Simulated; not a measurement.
# Cr6Ru2, PBE: a self-consistent calculation at fixed positions

Program: an electronic-structure code (development build), plane waves with its own PAW datasets. The cell is a known structure type with other elements put in, then strained and with its atoms displaced. It was generated, and needn't be a real material.

## Input

Lengths are in Å, energies in eV and positions fractional. Keys for the starting density, mixing and convergence are left out.

```yaml
crystal:
  lattice:
    - [4.704559, -0.013794, -0.026347]
    - [-0.013794, 4.651844, -0.053573]
    - [-0.026347, -0.053573, 4.651661]
  atoms:
    - { symbol: Cr, position: [0.246207, 0.997534, 0.515366] }
    - { symbol: Cr, position: [0.506218, 0.743915, 0.992736] }
    - { symbol: Cr, position: [0.74899, 0.998725, 0.495407] }
    - { symbol: Cr, position: [0.503585, 0.246548, 0.992191] }
    - { symbol: Cr, position: [0.99457, 0.514652, 0.740399] }
    - { symbol: Cr, position: [0.004126, 0.497307, 0.259716] }
    - { symbol: Ru, position: [0.002768, 0.989491, 0.988731] }
    - { symbol: Ru, position: [0.477011, 0.507049, 0.509944] }
kpoints:
  mp_grid: { grid: [4, 4, 4], shift: [0.5, 0.5, 0.0] }
magnetization:
  spin_polarized: false
scf:
  occupations: { method: fermi_dirac }
  lower_state_search: "off"
hamiltonian:
  pseudopotentials: { kind: paw }
  xc: pbe
basis:
  ecutwfc: 420
```

## Result

- Free energy: -32023.1467 eV per cell, -4002.8933 eV per atom (its zero depends on the PAW datasets)
- Energy extrapolated to zero smearing: -32022.9722 eV per cell
- Valence electrons: 116
- k-points at the start of the run: 32
- Spin: not polarised

Electrons near each atom are the smooth valence density's integral over a sphere (radii in Å: Cr 1.40, Ru 1.40). The spheres may overlap, only waves up to 11 Å⁻¹ are summed, and the values aren't ionic charges.

| Atom | Electrons |
|---|---|
| Cr 1 | 13.86 |
| Cr 2 | 13.84 |
| Cr 3 | 13.76 |
| Cr 4 | 13.77 |
| Cr 5 | 13.90 |
| Cr 6 | 13.80 |
| Ru 7 | 15.48 |
| Ru 8 | 15.52 |

Long-wave Fourier components of the smooth valence density, as its integral over the cell times exp(-iG·r), in electrons:

| h k l | d, Å | Re | Im |
|---|---|---|---|
| 1 0 0 | 4.704 | 0.34 | -1.26 |
| 0 1 0 | 4.651 | -0.16 | 2.56 |
| 0 0 1 | 4.651 | -1.40 | 3.61 |
| 0 1 -1 | 3.327 | 3.17 | -0.86 |
| 1 0 -1 | 3.326 | -1.29 | 2.75 |
| 1 -1 0 | 3.317 | 1.27 | 0.24 |
| 1 1 0 | 3.297 | 1.14 | 2.25 |
| 1 0 1 | 3.289 | 0.13 | 1.06 |
| 0 1 1 | 3.251 | 0.77 | 0.74 |
| 1 1 -1 | 2.721 | 0.34 | -1.75 |
| 1 -1 1 | 2.712 | 3.95 | -1.14 |
| 1 -1 -1 | 2.690 | -1.14 | -3.58 |
| 1 1 1 | 2.659 | 1.42 | 0.68 |
| 2 0 0 | 2.352 | 29.9 | 0.55 |

This state isn't known to be the ground state.
